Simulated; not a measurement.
# Mo4Sn2Zn10, PBE: a self-consistent calculation at fixed positions

Program: an electronic-structure code (development build), plane waves with its own PAW datasets. The cell is a known structure type with other elements put in, at an estimated volume. It was generated, and needn't be a real material.

## Input

Lengths are in Å, energies in eV and positions fractional. Keys for the starting density, mixing and convergence are left out.

```yaml
crystal:
  lattice:
    - [4.228585, 0.0, 0.0]
    - [2.114293, -7.78341, 0.0]
    - [0.0, 0.0, -8.487462]
  atoms:
    - { symbol: Mo, position: [0.79365, 0.4127, 0.75] }
    - { symbol: Mo, position: [0.20635, 0.5873, 0.25] }
    - { symbol: Mo, position: [0.0, 0.0, 0.0] }
    - { symbol: Mo, position: [0.0, 0.0, 0.5] }
    - { symbol: Sn, position: [0.44323, 0.11354, 0.75] }
    - { symbol: Sn, position: [0.55677, 0.88646, 0.25] }
    - { symbol: Zn, position: [0.18519, 0.62962, 0.89132] }
    - { symbol: Zn, position: [0.81481, 0.37038, 0.39132] }
    - { symbol: Zn, position: [0.81481, 0.37038, 0.10868] }
    - { symbol: Zn, position: [0.18519, 0.62962, 0.60868] }
    - { symbol: Zn, position: [0.3441, 0.3118, 0.98482] }
    - { symbol: Zn, position: [0.6559, 0.6882, 0.48482] }
    - { symbol: Zn, position: [0.6559, 0.6882, 0.01518] }
    - { symbol: Zn, position: [0.3441, 0.3118, 0.51518] }
    - { symbol: Zn, position: [0.60207, 0.79586, 0.75] }
    - { symbol: Zn, position: [0.39793, 0.20414, 0.25] }
kpoints:
  mp_grid: { grid: [5, 3, 2], shift: [0.5, 0.5, 0.0] }
magnetization:
  spin_polarized: false
scf:
  occupations: { method: fermi_dirac, width: 0.0135 }
  lower_state_search: "off"
hamiltonian:
  pseudopotentials: { kind: paw }
  xc: pbe
basis:
  ecutwfc: 420
```

## Result

- Free energy: -65054.8306 eV per cell, -4065.9269 eV per atom (its zero depends on the PAW datasets)
- Energy extrapolated to zero smearing: -65054.8269 eV per cell
- Valence electrons: 204
- k-points at the start of the run: 16
- Spin: not polarised

Electrons near each atom are the smooth valence density's integral over a sphere (radii in Å: Mo 1.40, Sn 1.40, Zn 1.40). The spheres may overlap, only waves up to 11 Å⁻¹ are summed, and the values aren't ionic charges.

| Atom | Electrons |
|---|---|
| Mo 1 | 12.27 |
| Mo 2 | 12.27 |
| Mo 3 | 12.16 |
| Mo 4 | 12.16 |
| Sn 5 | 12.44 |
| Sn 6 | 12.44 |
| Zn 7 | 11.49 |
| Zn 8 | 11.49 |
| Zn 9 | 11.49 |
| Zn 10 | 11.49 |
| Zn 11 | 11.56 |
| Zn 12 | 11.56 |
| Zn 13 | 11.56 |
| Zn 14 | 11.56 |
| Zn 15 | 11.46 |
| Zn 16 | 11.46 |

Long-wave Fourier components of the smooth valence density, as its integral over the cell times exp(-iG·r), in electrons:

| h k l | d, Å | Re | Im |
|---|---|---|---|
| 0 1 0 | 7.783 | -18.7 | 0.00 |
| 0 1 1 | 5.737 | -8.83 | 0.00 |
| 0 1 -1 | 5.737 | 8.83 | 0.00 |
| 0 0 2 | 4.244 | 6.38 | 0.00 |
| 1 0 0 | 4.081 | -15.6 | 0.00 |
| 1 1 0 | 4.081 | -15.6 | 0.00 |
| 0 2 0 | 3.892 | -14.6 | 0.00 |
| 0 1 2 | 3.726 | -4.52 | 0.00 |
| 0 1 -2 | 3.726 | -4.52 | 0.00 |
| 1 0 1 | 3.678 | 2.24 | 0.00 |
| 1 0 -1 | 3.678 | -2.24 | 0.00 |
| 1 1 1 | 3.678 | -2.24 | 0.00 |
| 1 1 -1 | 3.678 | 2.24 | 0.00 |
| 0 2 1 | 3.538 | 13.1 | 0.00 |

This state isn't known to be the ground state.
